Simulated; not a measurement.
# O, a composed functional: a self-consistent calculation at fixed positions

Program: an electronic-structure code (development build), plane waves with its own PAW datasets. The system is an isolated atom, molecule or cluster in a periodic box.

## Input

Lengths are in Å, energies in eV and positions fractional. Keys for the starting density, mixing and convergence are left out.

```yaml
crystal:
  lattice:
    - [11.426401, 0.0, 0.0]
    - [0.0, 11.339575, 0.0]
    - [0.0, 0.0, 9.708803]
  atoms:
    - { symbol: O, position: [0.011384, 0.833674, 0.558765] }
kpoints:
  mp_grid: { grid: [1, 1, 1], shift: [0.0, 0.0, 0.0] }
magnetization:
  spin_polarized: false
scf:
  occupations: { method: gaussian, width: 0.0617 }
  lower_state_search: "off"
hamiltonian:
  pseudopotentials: { kind: paw }
  xc: { exchange: r2scan, correlation: pbe }
basis:
  ecutwfc: 500
```

## Result

- Free energy: -560.1104 eV per cell, -560.1104 eV per atom (its zero depends on the PAW datasets)
- Energy extrapolated to zero smearing: -560.0628 eV per cell
- Valence electrons: 6
- k-points at the start of the run: 1
- Spin: not polarised

Electrons near each atom are the smooth valence density's integral over a sphere (radii in Å: O 0.95). The spheres may overlap, only waves up to 11 Å⁻¹ are summed, and the values aren't ionic charges.

| Atom | Electrons |
|---|---|
| O 1 | 5.03 |

Long-wave Fourier components of the smooth valence density, as its integral over the cell times exp(-iG·r), in electrons:

| h k l | d, Å | Re | Im |
|---|---|---|---|
| 1 0 0 | 11.426 | 5.83 | -0.42 |
| 0 1 0 | 11.340 | 2.93 | 5.05 |
| 0 0 1 | 9.709 | -5.39 | 2.09 |
| 1 1 0 | 8.049 | 3.20 | 4.70 |
| 1 -1 0 | 8.049 | 2.50 | -5.11 |
| 1 0 1 | 7.399 | -5.10 | 2.40 |
| 1 0 -1 | 7.399 | -5.38 | -1.65 |
| 0 1 1 | 7.375 | -4.39 | -3.52 |
| 0 1 -1 | 7.375 | -0.88 | -5.56 |
| 1 1 1 | 6.196 | -4.51 | -3.12 |
| 1 1 -1 | 6.196 | -1.24 | -5.34 |
| 1 -1 1 | 6.196 | -0.47 | 5.47 |
| 1 -1 -1 | 6.196 | -4.02 | 3.73 |
| 2 0 0 | 5.713 | 5.35 | -0.77 |

This state isn't known to be the ground state.
